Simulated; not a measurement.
# Cu5Er, r2SCAN +U: a self-consistent calculation at fixed positions

Program: an electronic-structure code (development build), plane waves with its own PAW datasets. The cell matches entry 1524136 of the Crystallography Open Database, at 1.029 times its volume per atom.

## Input

Lengths are in Å, energies in eV and positions fractional. Keys for the starting density, mixing and convergence are left out.

```yaml
crystal:
  lattice:
    - [0.0, 3.53475787, 3.53475787]
    - [3.53475787, 0.0, 3.53475787]
    - [3.53475787, 3.53475787, 0.0]
  atoms:
    - { symbol: Cu, position: [0.625, 0.625, 0.625], spin: 1.0 }
    - { symbol: Cu, position: [0.125, 0.625, 0.625], spin: -1.0 }
    - { symbol: Cu, position: [0.625, 0.625, 0.125], spin: 1.0 }
    - { symbol: Cu, position: [0.625, 0.125, 0.625], spin: -1.0 }
    - { symbol: Cu, position: [0.25, 0.25, 0.25], spin: 1.0 }
    - { symbol: Er, position: [0.0, 0.0, 0.0], spin: -3.0 }
kpoints:
  mp_grid: { grid: [5, 5, 5], shift: [0.0, 0.0, 0.0] }
magnetization:
  spin_polarized: true
scf:
  occupations: { method: fermi_dirac }
hamiltonian:
  pseudopotentials: { kind: paw }
  xc: r2scan
  hubbard:
    projectors: all-electron-ortho-atomic
    sites:
      - { species: Cu, l: d, u: 6.59, j: 0.98 }
      - { species: Er, l: f, u: 5.48, j: 0.51 }
basis:
  ecutwfc: 500
```

## Result

- Free energy: -45254.6289 eV per cell, -7542.4381 eV per atom (its zero depends on the PAW datasets)
- Energy extrapolated to zero smearing: -45254.5641 eV per cell
- Valence electrons: 117
- k-points at the start of the run: 63 (the crystal's symmetry wasn't imposed)
- Spin: collinear
- Total spin moment of the cell: about -3.6 μB

Electrons near each atom are the smooth valence density's integral over a sphere (radii in Å: Cu 1.40, Er 1.40). The spheres may overlap, only waves up to 11 Å⁻¹ are summed, and the values aren't ionic charges. The spin moments are the program's own, from other spheres that don't overlap.

| Atom | Electrons | Spin moment, μB |
|---|---|---|
| Cu 1 | 18.72 | -0.03 |
| Cu 2 | 18.72 | -0.03 |
| Cu 3 | 18.72 | -0.03 |
| Cu 4 | 18.72 | -0.03 |
| Cu 5 | 18.22 | -0.03 |
| Er 6 | 19.67 | -3.12 |

Long-wave Fourier components of the smooth valence density, as its integral over the cell times exp(-iG·r), in electrons:

| h k l | d, Å | Re | Im |
|---|---|---|---|
| 0 1 0 | 4.082 | -6.20 | 6.76 |
| 1 0 0 | 4.082 | -6.20 | 6.76 |
| 1 1 1 | 4.082 | -6.20 | -6.76 |
| 0 0 1 | 4.082 | -6.20 | 6.76 |
| 0 1 1 | 3.535 | 0.11 | 0.00 |
| 1 0 1 | 3.535 | 0.11 | 0.00 |
| 1 1 0 | 3.535 | 0.11 | 0.00 |
| 0 1 -1 | 2.499 | 25.8 | 0.00 |
| 1 0 -1 | 2.499 | 25.8 | 0.00 |
| 1 1 2 | 2.499 | 25.8 | 0.00 |
| 1 2 1 | 2.499 | 25.8 | 0.00 |
| 1 -1 0 | 2.499 | 25.8 | 0.00 |
| 2 1 1 | 2.499 | 25.8 | 0.00 |
| 0 2 1 | 2.131 | 27.8 | 28.9 |

This state isn't known to be the ground state. An open f shell has many self-consistent states, and a run often ends in a higher one.
